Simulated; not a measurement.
# F4S2Yb3O, r2SCAN: a self-consistent calculation at fixed positions

Program: an electronic-structure code (development build), plane waves with its own PAW datasets. The cell is a crystal's, with a point defect. It was generated, and needn't be a real material.

## Input

Lengths are in Å, energies in eV and positions fractional. Keys for the starting density, mixing and convergence are left out.

```yaml
crystal:
  lattice:
    - [0.000761, 3.894662, 0.00033]
    - [3.893566, 0.000761, 0.000602]
    - [1.94569, 1.946903, -9.540989]
  atoms:
    - { symbol: F, position: [0.921591, 0.449729, 0.154052] }
    - { symbol: F, position: [0.479449, 0.88596, 0.149865] }
    - { symbol: F, position: [0.076733, 0.501993, 0.833152] }
    - { symbol: F, position: [0.661401, 0.05921, 0.829105] }
    - { symbol: S, position: [0.188983, 0.182116, 0.61662] }
    - { symbol: S, position: [0.841342, 0.760729, 0.383548] }
    - { symbol: Yb, position: [0.925415, 0.02258, 0.015259] }
    - { symbol: Yb, position: [0.349127, 0.389382, 0.3153] }
    - { symbol: Yb, position: [0.596999, 0.717016, 0.693432] }
    - { symbol: O, position: [0.577642, 0.438814, 0.940333] }
kpoints:
  mp_grid: { grid: [5, 5, 2], shift: [0.0, 0.0, 0.5] }
magnetization:
  spin_polarized: false
scf:
  occupations: { method: gaussian, width: 0.0213 }
  lower_state_search: standard
hamiltonian:
  pseudopotentials: { kind: paw }
  xc: r2scan
total_charge: 1
basis:
  ecutwfc: 500
```

## Result

- Free energy: -47057.7104 eV per cell, -4705.7710 eV per atom (its zero depends on the PAW datasets)
- Energy extrapolated to zero smearing: -47057.7082 eV per cell
- Valence electrons: 117
- k-points at the start of the run: 25
- Spin: not polarised

Electrons near each atom are the smooth valence density's integral over a sphere (radii in Å: F 0.96, S 1.32, Yb 1.40, O 0.95). The spheres may overlap, only waves up to 11 Å⁻¹ are summed, and the values aren't ionic charges.

| Atom | Electrons |
|---|---|
| F 1 | 6.74 |
| F 2 | 6.81 |
| F 3 | 6.70 |
| F 4 | 6.74 |
| S 5 | 5.25 |
| S 6 | 5.29 |
| Yb 7 | 22.04 |
| Yb 8 | 21.89 |
| Yb 9 | 21.96 |
| O 10 | 5.43 |

Long-wave Fourier components of the smooth valence density, as its integral over the cell times exp(-iG·r), in electrons:

| h k l | d, Å | Re | Im |
|---|---|---|---|
| 0 0 1 | 9.541 | 17.4 | 1.21 |
| 0 0 2 | 4.771 | -15.2 | 0.27 |
| 1 0 0 | 3.816 | -9.05 | 10.4 |
| 1 0 1 | 3.816 | 0.24 | 9.57 |
| 0 1 0 | 3.815 | -4.25 | 2.08 |
| 0 1 1 | 3.815 | -0.56 | 1.73 |
| 1 0 -1 | 3.322 | 37.7 | 19.6 |
| 0 1 -1 | 3.321 | 35.8 | -12.6 |
| 1 0 2 | 3.321 | 40.4 | 8.49 |
| 0 1 2 | 3.320 | 43.6 | -22.7 |
| 0 0 3 | 3.180 | 30.2 | -6.81 |
| 1 1 1 | 2.754 | 33.7 | -0.65 |
| 1 -1 0 | 2.753 | 27.4 | 26.5 |
| 1 0 -2 | 2.726 | 14.7 | 8.96 |

This state isn't known to be the ground state.
